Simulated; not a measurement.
# Rh8Sn4V3Mo, PBE: a self-consistent calculation at fixed positions

Program: an electronic-structure code (development build), plane waves with its own PAW datasets. The cell is a crystal's, with a point defect. It was generated, and needn't be a real material.

## Input

Lengths are in Å, energies in eV and positions fractional. Keys for the starting density, mixing and convergence are left out.

```yaml
crystal:
  lattice:
    - [5.99405, -0.054469, 0.088115]
    - [-0.054469, 5.88993, 0.081965]
    - [0.111827, 0.104022, 7.45744]
  atoms:
    - { symbol: Rh, position: [0.006065, 0.488028, 0.001349] }
    - { symbol: Rh, position: [0.992216, 0.501463, 0.502433] }
    - { symbol: Rh, position: [0.502768, 0.01412, 0.992283] }
    - { symbol: Rh, position: [0.487185, 0.000461, 0.497966] }
    - { symbol: Sn, position: [0.25081, 0.250288, 0.247029] }
    - { symbol: Sn, position: [0.247279, 0.750225, 0.756666] }
    - { symbol: Sn, position: [0.751644, 0.754794, 0.26496] }
    - { symbol: Sn, position: [0.733331, 0.247708, 0.740019] }
    - { symbol: V, position: [0.242029, 0.262381, 0.738078] }
    - { symbol: Mo, position: [0.255168, 0.75401, 0.246674] }
    - { symbol: V, position: [0.751448, 0.737936, 0.741706] }
    - { symbol: V, position: [0.750442, 0.269903, 0.246948] }
    - { symbol: Rh, position: [0.014563, 0.992262, 0.009653] }
    - { symbol: Rh, position: [0.511982, 0.505707, 0.490172] }
    - { symbol: Rh, position: [0.509421, 0.493262, 0.988403] }
    - { symbol: Rh, position: [0.99657, 0.00819, 0.5015] }
kpoints:
  mp_grid: { grid: [3, 3, 3], shift: [0.0, 0.5, 0.5] }
magnetization:
  spin_polarized: false
scf:
  occupations: { method: fermi_dirac }
  lower_state_search: "off"
hamiltonian:
  pseudopotentials: { kind: paw }
  xc: pbe
basis:
  ecutwfc: 420
```

## Result

- Free energy: -89017.3693 eV per cell, -5563.5856 eV per atom (its zero depends on the PAW datasets)
- Energy extrapolated to zero smearing: -89017.0151 eV per cell
- Valence electrons: 245
- k-points at the start of the run: 14
- Spin: not polarised

Electrons near each atom are the smooth valence density's integral over a sphere (radii in Å: Rh 1.40, Sn 1.40, V 1.40, Mo 1.40). The spheres may overlap, only waves up to 11 Å⁻¹ are summed, and the values aren't ionic charges.

| Atom | Electrons |
|---|---|
| Rh 1 | 16.26 |
| Rh 2 | 16.32 |
| Rh 3 | 16.26 |
| Rh 4 | 16.29 |
| Sn 5 | 12.46 |
| Sn 6 | 12.42 |
| Sn 7 | 12.47 |
| Sn 8 | 12.47 |
| V 9 | 12.02 |
| Mo 10 | 12.51 |
| V 11 | 12.01 |
| V 12 | 12.04 |
| Rh 13 | 16.25 |
| Rh 14 | 16.35 |
| Rh 15 | 16.27 |
| Rh 16 | 16.28 |

Long-wave Fourier components of the smooth valence density, as its integral over the cell times exp(-iG·r), in electrons:

| h k l | d, Å | Re | Im |
|---|---|---|---|
| 0 0 1 | 7.453 | -2.27 | -0.61 |
| 1 0 0 | 5.991 | -0.64 | -0.30 |
| 0 1 0 | 5.887 | -2.36 | -1.99 |
| 1 0 1 | 4.740 | -0.37 | -5.15 |
| 0 1 1 | 4.685 | 0.33 | -3.07 |
| 1 0 -1 | 4.602 | 0.14 | -2.43 |
| 0 1 -1 | 4.558 | -0.28 | -0.71 |
| 1 -1 0 | 4.240 | -0.07 | -5.82 |
| 1 1 0 | 4.160 | -0.13 | -3.71 |
| 0 0 2 | 3.726 | 23.7 | 0.40 |
| 1 1 1 | 3.697 | -0.22 | 2.68 |
| 1 -1 1 | 3.687 | -2.51 | -2.76 |
| 1 -1 -1 | 3.684 | -1.90 | 0.42 |
| 1 1 -1 | 3.571 | 4.46 | 3.78 |

This state isn't known to be the ground state.
